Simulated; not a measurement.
# UTi2O6, PBE: a self-consistent calculation at fixed positions

Program: an electronic-structure code (development build), plane waves with its own PAW datasets. The cell matches entry 9004165 of the Crystallography Open Database, at 1.028 times its volume per atom.

## Input

Lengths are in Å, energies in eV and positions fractional. Keys for the starting density, mixing and convergence are left out.

```yaml
crystal:
  lattice:
    - [0.0, 3.804008, 0.0]
    - [4.950801, -1.902004, 0.0]
    - [-1.567376, 1.902004, -6.114668]
  atoms:
    - { symbol: U, position: [0.0, 0.0, 0.0] }
    - { symbol: Ti, position: [0.82356, 0.25605, 0.60893] }
    - { symbol: Ti, position: [0.17644, 0.74395, 0.39107] }
    - { symbol: O, position: [0.97718, 0.64608, 0.69172] }
    - { symbol: O, position: [0.02282, 0.35392, 0.30828] }
    - { symbol: O, position: [0.65272, 0.20014, 0.8947] }
    - { symbol: O, position: [0.34728, 0.79986, 0.1053] }
    - { symbol: O, position: [0.28053, 0.15575, 0.59469] }
    - { symbol: O, position: [0.71947, 0.84425, 0.40531] }
kpoints:
  mp_grid: { grid: [5, 4, 3], shift: [0.0, 0.5, 0.5] }
magnetization:
  spin_polarized: false
scf:
  occupations: { method: fermi_dirac }
  lower_state_search: "off"
hamiltonian:
  pseudopotentials: { kind: paw }
  xc: pbe
basis:
  ecutwfc: 420
```

## Result

- Free energy: -22507.3312 eV per cell, -2500.8146 eV per atom (its zero depends on the PAW datasets)
- Energy extrapolated to zero smearing: -22507.1104 eV per cell
- Valence electrons: 74
- k-points at the start of the run: 30
- Spin: not polarised

Electrons near each atom are the smooth valence density's integral over a sphere (radii in Å: U 1.40, Ti 1.40, O 0.95). The spheres may overlap, only waves up to 11 Å⁻¹ are summed, and the values aren't ionic charges.

| Atom | Electrons |
|---|---|
| U 1 | 10.89 |
| Ti 2 | 11.93 |
| Ti 3 | 11.93 |
| O 4 | 5.75 |
| O 5 | 5.75 |
| O 6 | 5.73 |
| O 7 | 5.73 |
| O 8 | 5.74 |
| O 9 | 5.74 |

Long-wave Fourier components of the smooth valence density, as the integral over the cell of the density times exp(-iG·r), in electrons:

| h k l | d, Å | Re | Im |
|---|---|---|---|
| 0 0 1 | 6.115 | -9.63 | 0.00 |
| 0 1 0 | 4.796 | 11.3 | 0.00 |
| 0 1 -1 | 4.332 | -5.55 | 0.00 |
| 1 0 0 | 3.483 | 16.0 | 0.00 |
| 1 -1 1 | 3.483 | 16.0 | 0.00 |
| 0 1 1 | 3.387 | 19.8 | 0.00 |
| 1 0 1 | 3.317 | -14.7 | 0.00 |
| 1 -1 0 | 3.317 | -14.7 | 0.00 |
| 0 0 2 | 3.057 | 7.35 | 0.00 |
| 0 1 -2 | 2.929 | 19.4 | 0.00 |
| 1 0 -1 | 2.801 | 3.03 | 0.00 |
| 1 -1 2 | 2.801 | 3.03 | 0.00 |
| 1 0 2 | 2.558 | -4.28 | 0.00 |
| 1 -1 -1 | 2.558 | -4.28 | 0.00 |

This state isn't known to be the ground state.
